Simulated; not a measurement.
# Bi2Li2F8, r2SCAN: a self-consistent calculation at fixed positions

Program: an electronic-structure code (development build), plane waves with its own PAW datasets. The cell is strained, with displaced atoms. It was generated, and needn't be a real material.

## Input

Lengths are in Å, energies in eV and positions fractional. Keys for the starting density, mixing and convergence are left out.

```yaml
crystal:
  lattice:
    - [0.000768, 5.3004, -0.000301]
    - [5.298032, 0.000768, 0.000265]
    - [2.649118, 2.650906, -5.65769]
  atoms:
    - { symbol: Bi, position: [0.987962, 0.982355, 0.009292] }
    - { symbol: Bi, position: [0.746547, 0.269885, 0.501503] }
    - { symbol: Li, position: [0.474786, 0.475911, 0.995867] }
    - { symbol: Li, position: [0.22758, 0.70996, 0.512864] }
    - { symbol: F, position: [0.342503, 0.401245, 0.654705] }
    - { symbol: F, position: [0.131549, 0.249783, 0.178377] }
    - { symbol: F, position: [0.030422, 0.952989, 0.653726] }
    - { symbol: F, position: [0.702131, 0.594945, 0.152611] }
    - { symbol: F, position: [0.433455, 0.838344, 0.859795] }
    - { symbol: F, position: [0.596908, 0.012287, 0.345517] }
    - { symbol: F, position: [0.732164, 0.284949, 0.82071] }
    - { symbol: F, position: [0.030482, 0.644001, 0.342114] }
kpoints:
  mp_grid: { grid: [4, 4, 3], shift: [0.0, 0.0, 0.5] }
magnetization:
  spin_polarized: false
scf:
  occupations: { method: cold, width: 0.1968 }
  lower_state_search: "off"
hamiltonian:
  pseudopotentials: { kind: paw }
  xc: r2scan
basis:
  ecutwfc: 500
```

## Result

- Free energy: -31720.0375 eV per cell, -2643.3365 eV per atom (its zero depends on the PAW datasets)
- Energy extrapolated to zero smearing: -31720.0375 eV per cell
- Valence electrons: 92
- k-points at the start of the run: 26
- Spin: not polarised

Electrons near each atom are the smooth valence density's integral over a sphere (radii in Å: Bi 1.40, Li 1.40, F 0.96). The spheres may overlap, only waves up to 11 Å⁻¹ are summed, and the values aren't ionic charges.

| Atom | Electrons |
|---|---|
| Bi 1 | 12.43 |
| Bi 2 | 12.63 |
| Li 3 | 3.62 |
| Li 4 | 3.54 |
| F 5 | 6.76 |
| F 6 | 6.75 |
| F 7 | 6.72 |
| F 8 | 6.75 |
| F 9 | 6.73 |
| F 10 | 6.72 |
| F 11 | 6.77 |
| F 12 | 6.79 |

Long-wave Fourier components of the smooth valence density, as the integral over the cell of the density times exp(-iG·r), in electrons:

| h k l | d, Å | Re | Im |
|---|---|---|---|
| 0 0 1 | 5.658 | -1.17 | -0.67 |
| 1 0 1 | 4.800 | 7.89 | -10.3 |
| 1 0 0 | 4.800 | 8.37 | 10.2 |
| 0 1 0 | 4.798 | 6.88 | -8.79 |
| 0 1 1 | 4.798 | 10.9 | 11.9 |
| 1 1 1 | 3.748 | -1.17 | 5.39 |
| 1 -1 0 | 3.747 | -0.23 | -1.15 |
| 1 1 2 | 3.124 | 16.0 | -2.33 |
| 1 1 0 | 3.124 | 17.1 | 1.32 |
| 1 -1 1 | 3.124 | 17.8 | 1.99 |
| 1 -1 -1 | 3.123 | 18.7 | 2.74 |
| 1 0 2 | 3.073 | -3.42 | -4.08 |
| 1 0 -1 | 3.073 | -2.63 | 4.24 |
| 0 1 -1 | 3.073 | 1.07 | 2.21 |

This state isn't known to be the ground state.
